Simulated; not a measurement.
# AgFeO2, PBE +U: a self-consistent calculation at fixed positions

Program: an electronic-structure code (development build), plane waves with its own PAW datasets. The cell is a crystal's, with a point defect. It was generated, and needn't be a real material.

## Input

Lengths are in Å, energies in eV and positions fractional. Keys for the starting density, mixing and convergence are left out.

```yaml
crystal:
  lattice:
    - [3.096329, 0.028721, 0.031537]
    - [-1.523291, 2.666624, 0.022366]
    - [-1.475571, 0.969081, 6.09319]
  atoms:
    - { symbol: Ag, position: [0.987726, 0.003955, 0.9943] }
    - { symbol: Fe, position: [0.097668, 0.854983, 0.349721] }
    - { symbol: O, position: [0.885301, 0.087576, 0.662816] }
    - { symbol: O, position: [0.488782, 0.528177, 0.492146] }
kpoints:
  mp_grid: { grid: [7, 7, 3], shift: [0.5, 0.5, 0.0] }
magnetization:
  spin_polarized: true
scf:
  occupations: { method: fermi_dirac }
hamiltonian:
  pseudopotentials: { kind: paw }
  xc: pbe
  hubbard:
    projectors: all-electron-ortho-atomic
    sites: [{ species: Fe, l: d, u_eff: 2.37 }]
basis:
  ecutwfc: 420
```

## Result

- Free energy: -13197.0082 eV per cell, -3299.2520 eV per atom (its zero depends on the PAW datasets)
- Energy extrapolated to zero smearing: -13196.9667 eV per cell
- Valence electrons: 47
- k-points at the start of the run: 74
- Spin: collinear
- Total spin moment of the cell: about 2.8 μB

Electrons near each atom are the smooth valence density's integral over a sphere (radii in Å: Ag 1.40, Fe 1.40, O 0.95). The spheres may overlap, only waves up to 11 Å⁻¹ are summed, and the values aren't ionic charges. The spin moments are the program's own, from other spheres that don't overlap.

| Atom | Electrons | Spin moment, μB |
|---|---|---|
| Ag 1 | 18.30 | 0.06 |
| Fe 2 | 15.98 | 3.07 |
| O 3 | 5.39 | -0.72 |
| O 4 | 5.59 | -0.01 |

Eigenvalues of the Hubbard occupation matrices (spin up; spin down):

- Fe 2 3d: 0.96 0.96 0.97 0.99 1.00; 0.08 0.09 0.28 0.31 0.65

Long-wave Fourier components of the smooth valence density, as its integral over the cell times exp(-iG·r), in electrons:

| h k l | d, Å | Re | Im |
|---|---|---|---|
| 0 0 1 | 6.093 | 0.06 | -6.59 |
| 0 0 2 | 3.047 | 11.5 | 8.08 |
| 1 0 0 | 2.685 | 19.1 | -2.85 |
| 0 1 0 | 2.641 | 17.2 | 6.65 |
| 1 -1 -1 | 2.631 | 18.2 | 3.55 |
| 0 1 1 | 2.592 | 18.0 | -6.39 |
| 1 0 -1 | 2.569 | 15.5 | 7.02 |
| 1 -1 0 | 2.556 | 16.3 | -4.55 |
| 1 0 1 | 2.359 | 1.16 | -0.55 |
| 1 -1 -2 | 2.296 | 0.83 | 2.81 |
| 0 1 -1 | 2.283 | 0.73 | -2.58 |
| 0 1 2 | 2.192 | -5.45 | 1.91 |
| 1 -1 1 | 2.154 | -4.56 | 4.34 |
| 1 0 -2 | 2.140 | -4.30 | -3.90 |

This state isn't known to be the ground state.
